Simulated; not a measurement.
# Ca3Ag3As2, PBE: a self-consistent calculation at fixed positions

Program: an electronic-structure code (development build), plane waves with its own PAW datasets. The cell is a known structure type with other elements put in, then strained and with its atoms displaced. It was generated, and needn't be a real material.

## Input

Lengths are in Å, energies in eV and positions fractional. Keys for the starting density, mixing and convergence are left out.

```yaml
crystal:
  lattice:
    - [2.952332, 4.989582, -0.03512]
    - [-2.774388, 4.886846, -0.071857]
    - [-2.790056, 1.521319, 6.549592]
  atoms:
    - { symbol: Ca, position: [0.526289, 0.011807, 0.520157] }
    - { symbol: Ag, position: [0.490152, 0.484275, 0.017523] }
    - { symbol: Ag, position: [0.011242, 0.502057, 0.027943] }
    - { symbol: Ag, position: [0.484137, 0.997447, 0.010666] }
    - { symbol: Ca, position: [0.079539, 0.815383, 0.284715] }
    - { symbol: Ca, position: [0.902682, 0.159497, 0.749855] }
    - { symbol: As, position: [0.733765, 0.484448, 0.251878] }
    - { symbol: As, position: [0.251253, 0.510947, 0.738088] }
kpoints:
  mp_grid: { grid: [4, 4, 3], shift: [0.0, 0.0, 0.5] }
magnetization:
  spin_polarized: false
scf:
  occupations: { method: fermi_dirac }
  lower_state_search: "off"
hamiltonian:
  pseudopotentials: { kind: paw }
  xc: pbe
basis:
  ecutwfc: 420
```

## Result

- Free energy: -37936.1251 eV per cell, -4742.0156 eV per atom (its zero depends on the PAW datasets)
- Energy extrapolated to zero smearing: -37936.0427 eV per cell
- Valence electrons: 117
- k-points at the start of the run: 26
- Spin: not polarised

Electrons near each atom are the smooth valence density's integral over a sphere (radii in Å: Ca 1.40, Ag 1.40, As 1.40). The spheres may overlap, only waves up to 11 Å⁻¹ are summed, and the values aren't ionic charges.

| Atom | Electrons |
|---|---|
| Ca 1 | 8.36 |
| Ag 2 | 18.52 |
| Ag 3 | 18.31 |
| Ag 4 | 18.33 |
| Ca 5 | 8.45 |
| Ca 6 | 8.43 |
| As 7 | 14.58 |
| As 8 | 14.30 |

Long-wave Fourier components of the smooth valence density, as its integral over the cell times exp(-iG·r), in electrons:

| h k l | d, Å | Re | Im |
|---|---|---|---|
| 0 0 1 | 6.584 | 40.1 | -4.87 |
| 1 0 0 | 4.876 | -11.9 | -1.84 |
| 1 1 0 | 4.813 | -6.85 | 5.87 |
| 0 1 1 | 4.708 | -11.5 | 3.45 |
| 1 0 -1 | 4.482 | -26.3 | -3.24 |
| 0 1 0 | 4.412 | -25.9 | -1.42 |
| 1 1 1 | 4.376 | -26.8 | -0.70 |
| 1 1 -1 | 3.530 | 6.56 | -1.96 |
| 1 0 1 | 3.525 | 5.99 | -2.84 |
| 0 1 2 | 3.431 | 6.80 | 5.82 |
| 0 0 2 | 3.292 | 12.1 | -9.68 |
| 1 0 -2 | 3.106 | -25.5 | -6.41 |
| 0 1 -1 | 3.104 | -25.8 | -5.98 |
| 1 1 2 | 3.051 | -28.0 | 8.26 |

This state isn't known to be the ground state.
